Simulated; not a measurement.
# TbO4BrBi2, PBE +U: a self-consistent calculation at fixed positions

Program: an electronic-structure code (development build), plane waves with its own PAW datasets. The cell is strained, with displaced atoms. It was generated, and needn't be a real material.

## Input

Lengths are in Å, energies in eV and positions fractional. Keys for the starting density, mixing and convergence are left out.

```yaml
crystal:
  lattice:
    - [3.899566, 0.012663, -0.019345]
    - [0.012663, 3.862004, 0.045138]
    - [-0.045654, 0.106526, 9.256522]
  atoms:
    - { symbol: Tb, position: [0.000225, 0.995014, 0.99724] }
    - { symbol: O, position: [0.504173, 0.008769, 0.841803] }
    - { symbol: O, position: [0.00889, 0.498584, 0.84444] }
    - { symbol: O, position: [0.484151, 0.994856, 0.156675] }
    - { symbol: O, position: [0.997997, 0.504989, 0.153502] }
    - { symbol: Br, position: [0.989631, 0.988898, 0.499824] }
    - { symbol: Bi, position: [0.511928, 0.498763, 0.724428] }
    - { symbol: Bi, position: [0.496168, 0.516861, 0.263471] }
kpoints:
  mp_grid: { grid: [5, 5, 2], shift: [0.5, 0.0, 0.5] }
magnetization:
  spin_polarized: true
scf:
  occupations: { method: fermi_dirac }
hamiltonian:
  pseudopotentials: { kind: paw }
  xc: pbe
  hubbard:
    projectors: all-electron-ortho-atomic
    sites: [{ species: Tb, l: f, u_eff: 6.19 }]
basis:
  ecutwfc: 420
```

## Result

- Free energy: -39794.7540 eV per cell, -4974.3442 eV per atom (its zero depends on the PAW datasets)
- Energy extrapolated to zero smearing: -39794.7540 eV per cell
- Valence electrons: 80
- k-points at the start of the run: 25
- Spin: collinear
- Total spin moment of the cell: about 6.0 μB

Electrons near each atom are the smooth valence density's integral over a sphere (radii in Å: Tb 1.40, O 0.95, Br 1.40, Bi 1.40). The spheres may overlap, only waves up to 11 Å⁻¹ are summed, and the values aren't ionic charges. The spin moments are the program's own, from other spheres that don't overlap.

| Atom | Electrons | Spin moment, μB |
|---|---|---|
| Tb 1 | 16.71 | 5.91 |
| O 2 | 5.71 | -0.01 |
| O 3 | 5.70 | -0.01 |
| O 4 | 5.74 | -0.01 |
| O 5 | 5.72 | -0.01 |
| Br 6 | 6.07 | 0.00 |
| Bi 7 | 12.75 | 0.00 |
| Bi 8 | 12.85 | 0.00 |

Eigenvalues of the Hubbard occupation matrices (spin up; spin down):

- Tb 1 4f: 1.00 1.00 1.00 1.00 1.00 1.00 1.00; 0.00 0.00 0.01 0.01 0.01 0.02 1.00

Long-wave Fourier components of the smooth valence density, as its integral over the cell times exp(-iG·r), in electrons:

| h k l | d, Å | Re | Im |
|---|---|---|---|
| 0 0 1 | 9.254 | 20.9 | 0.25 |
| 0 0 2 | 4.627 | -9.68 | -1.15 |
| 1 0 0 | 3.899 | -1.65 | 0.15 |
| 0 1 0 | 3.861 | -1.65 | 1.66 |
| 1 0 -1 | 3.606 | 12.9 | -1.01 |
| 0 1 1 | 3.593 | 13.0 | 0.32 |
| 1 0 1 | 3.581 | 10.6 | -0.36 |
| 0 1 -1 | 3.534 | 9.85 | -0.17 |
| 0 0 3 | 3.085 | -3.54 | 0.98 |
| 0 1 2 | 2.999 | 29.6 | 1.38 |
| 1 0 -2 | 2.997 | 29.8 | -1.50 |
| 1 0 2 | 2.967 | 29.5 | 1.49 |
| 0 1 -2 | 2.931 | 28.1 | -1.69 |
| 1 1 0 | 2.753 | 10.3 | -0.34 |

This state isn't known to be the ground state. An open f shell has many self-consistent states, and a run often ends in a higher one.
